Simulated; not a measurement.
# F12Bi2Ag, r2SCAN: a self-consistent calculation at fixed positions

Program: an electronic-structure code (development build), plane waves with its own PAW datasets. The cell is strained, with displaced atoms. It was generated, and needn't be a real material.

## Input

Lengths are in Å, energies in eV and positions fractional. Keys for the starting density, mixing and convergence are left out.

```yaml
crystal:
  lattice:
    - [5.29869, 0.027221, 0.057752]
    - [2.413475, 5.178806, 0.118103]
    - [0.27692, 2.49881, 8.673066]
  atoms:
    - { symbol: F, position: [0.303879, 0.284181, 0.205565] }
    - { symbol: F, position: [0.656301, 0.74636, 0.777225] }
    - { symbol: F, position: [0.140699, 0.775942, 0.291455] }
    - { symbol: F, position: [0.864505, 0.220458, 0.694348] }
    - { symbol: F, position: [0.701069, 0.775232, 0.120682] }
    - { symbol: F, position: [0.293264, 0.243866, 0.870929] }
    - { symbol: F, position: [0.772327, 0.228729, 0.382552] }
    - { symbol: F, position: [0.226351, 0.765286, 0.617884] }
    - { symbol: Bi, position: [0.712881, 0.011918, 0.22854] }
    - { symbol: Bi, position: [0.259493, 0.005438, 0.767106] }
    - { symbol: F, position: [0.647162, 0.790162, 0.419759] }
    - { symbol: F, position: [0.318715, 0.238145, 0.570159] }
    - { symbol: F, position: [0.810291, 0.274613, 0.050575] }
    - { symbol: F, position: [0.180093, 0.732297, 0.940751] }
    - { symbol: Ag, position: [0.523437, 0.500158, 0.499965] }
kpoints:
  mp_grid: { grid: [4, 4, 2], shift: [0.5, 0.0, 0.5] }
magnetization:
  spin_polarized: false
scf:
  occupations: { method: fermi_dirac }
  lower_state_search: "off"
hamiltonian:
  pseudopotentials: { kind: paw }
  xc: r2scan
basis:
  ecutwfc: 500
```

## Result

- Free energy: -42134.6342 eV per cell, -2808.9756 eV per atom (its zero depends on the PAW datasets)
- Energy extrapolated to zero smearing: -42134.5752 eV per cell
- Valence electrons: 133
- k-points at the start of the run: 16
- Spin: not polarised

Electrons near each atom are the smooth valence density's integral over a sphere (radii in Å: F 0.96, Bi 1.40, Ag 1.40). The spheres may overlap, only waves up to 11 Å⁻¹ are summed, and the values aren't ionic charges.

| Atom | Electrons |
|---|---|
| F 1 | 6.65 |
| F 2 | 6.69 |
| F 3 | 6.68 |
| F 4 | 6.76 |
| F 5 | 6.73 |
| F 6 | 6.71 |
| F 7 | 6.68 |
| F 8 | 6.66 |
| Bi 9 | 13.15 |
| Bi 10 | 13.26 |
| F 11 | 6.81 |
| F 12 | 6.75 |
| F 13 | 6.63 |
| F 14 | 6.64 |
| Ag 15 | 17.97 |

Long-wave Fourier components of the smooth valence density, as its integral over the cell times exp(-iG·r), in electrons:

| h k l | d, Å | Re | Im |
|---|---|---|---|
| 0 0 1 | 8.624 | -15.2 | 0.24 |
| 0 1 1 | 4.960 | 14.7 | 0.31 |
| 0 1 0 | 4.939 | 9.90 | -1.19 |
| 1 0 0 | 4.772 | -19.1 | 0.48 |
| 1 1 0 | 4.558 | 12.3 | -1.99 |
| 1 1 1 | 4.377 | 8.36 | 4.23 |
| 1 0 -1 | 4.345 | -8.15 | -3.24 |
| 0 0 2 | 4.312 | -8.05 | -1.70 |
| 1 0 1 | 4.024 | 41.4 | -0.51 |
| 0 1 2 | 3.858 | -38.6 | -0.40 |
| 0 1 -1 | 3.828 | 11.1 | 0.05 |
| 1 1 -1 | 3.753 | -41.8 | 2.31 |
| 1 1 2 | 3.468 | 19.8 | -1.01 |
| 1 0 -2 | 3.354 | -15.0 | 3.95 |

This state isn't known to be the ground state.
